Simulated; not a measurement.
# Nd2S4Rb2P2Zn2O8, PBE: a self-consistent calculation at fixed positions

Program: an electronic-structure code (development build), plane waves with its own PAW datasets. The cell is a stack of two films. It was generated, and needn't be a real material.

## Input

Lengths are in Å, energies in eV and positions fractional. Keys for the starting density, mixing and convergence are left out.

```yaml
crystal:
  lattice:
    - [4.249477, 0.048328, 0.02048]
    - [-0.732845, 8.097321, -0.072492]
    - [0.048584, -0.083918, 10.152329]
  atoms:
    - { symbol: Nd, position: [0.194254, 0.605246, 0.160543] }
    - { symbol: Nd, position: [0.694156, 0.395449, 0.467128] }
    - { symbol: S, position: [0.682835, 0.823567, 0.129459] }
    - { symbol: S, position: [0.186735, 0.60134, 0.440616] }
    - { symbol: S, position: [0.692062, 0.398179, 0.174231] }
    - { symbol: S, position: [0.191062, 0.181056, 0.481529] }
    - { symbol: Rb, position: [0.176834, 0.112045, 0.155363] }
    - { symbol: Rb, position: [0.693161, 0.89572, 0.466288] }
    - { symbol: P, position: [0.219868, 0.791927, 0.839687] }
    - { symbol: P, position: [0.44992, 0.359367, 0.909849] }
    - { symbol: Zn, position: [0.977704, 0.427129, 0.71256] }
    - { symbol: Zn, position: [0.840053, 0.076652, 0.878817] }
    - { symbol: O, position: [0.535038, 0.82645, 0.877855] }
    - { symbol: O, position: [0.131814, 0.322399, 0.869706] }
    - { symbol: O, position: [0.74531, 0.16989, 0.698282] }
    - { symbol: O, position: [0.190749, 0.688099, 0.722981] }
    - { symbol: O, position: [0.052745, 0.693953, 0.932149] }
    - { symbol: O, position: [0.557031, 0.193572, 0.932881] }
    - { symbol: O, position: [0.636189, 0.450671, 0.813352] }
    - { symbol: O, position: [0.134718, 0.954208, 0.817353] }
kpoints:
  mp_grid: { grid: [4, 3, 2], shift: [0.0, 0.0, 0.5] }
magnetization:
  spin_polarized: false
scf:
  occupations: { method: fermi_dirac }
  lower_state_search: "off"
hamiltonian:
  pseudopotentials: { kind: paw }
  xc: pbe
basis:
  ecutwfc: 420
```

## Result

- Free energy: -37493.4100 eV per cell, -1874.6705 eV per atom (its zero depends on the PAW datasets)
- Energy extrapolated to zero smearing: -37492.8021 eV per cell
- Valence electrons: 152
- k-points at the start of the run: 12
- Spin: not polarised

Electrons near each atom are the smooth valence density's integral over a sphere (radii in Å: Nd 1.40, S 1.32, Rb 1.40, P 1.39, Zn 1.40, O 0.95). The spheres may overlap, only waves up to 11 Å⁻¹ are summed, and the values aren't ionic charges.

| Atom | Electrons |
|---|---|
| Nd 1 | 11.53 |
| Nd 2 | 11.57 |
| S 3 | 5.25 |
| S 4 | 5.37 |
| S 5 | 5.36 |
| S 6 | 5.26 |
| Rb 7 | 7.52 |
| Rb 8 | 7.49 |
| P 9 | 12.69 |
| P 10 | 9.90 |
| Zn 11 | 11.74 |
| Zn 12 | 12.59 |
| O 13 | 5.99 |
| O 14 | 6.04 |
| O 15 | 5.42 |
| O 16 | 5.95 |
| O 17 | 6.02 |
| O 18 | 6.09 |
| O 19 | 6.04 |
| O 20 | 6.09 |

Long-wave Fourier components of the smooth valence density, as its integral over the cell times exp(-iG·r), in electrons:

| h k l | d, Å | Re | Im |
|---|---|---|---|
| 0 0 1 | 10.151 | 19.1 | 26.9 |
| 0 1 0 | 8.104 | -12.0 | -9.44 |
| 0 1 -1 | 6.386 | 1.30 | 0.85 |
| 0 1 1 | 6.282 | 19.4 | 9.14 |
| 0 0 2 | 5.075 | -5.33 | 20.9 |
| 0 1 -2 | 4.335 | 3.41 | -13.8 |
| 0 1 2 | 4.269 | 11.6 | 8.91 |
| 1 0 0 | 4.236 | 13.5 | 3.96 |
| 0 2 0 | 4.052 | 0.56 | 2.85 |
| 1 0 1 | 3.921 | -5.14 | 2.47 |
| 1 0 -1 | 3.898 | 8.22 | -18.8 |
| 1 -1 0 | 3.882 | -21.0 | 5.31 |
| 0 2 -1 | 3.785 | 2.74 | -9.91 |
| 0 2 1 | 3.742 | -16.3 | -12.6 |

This state isn't known to be the ground state.
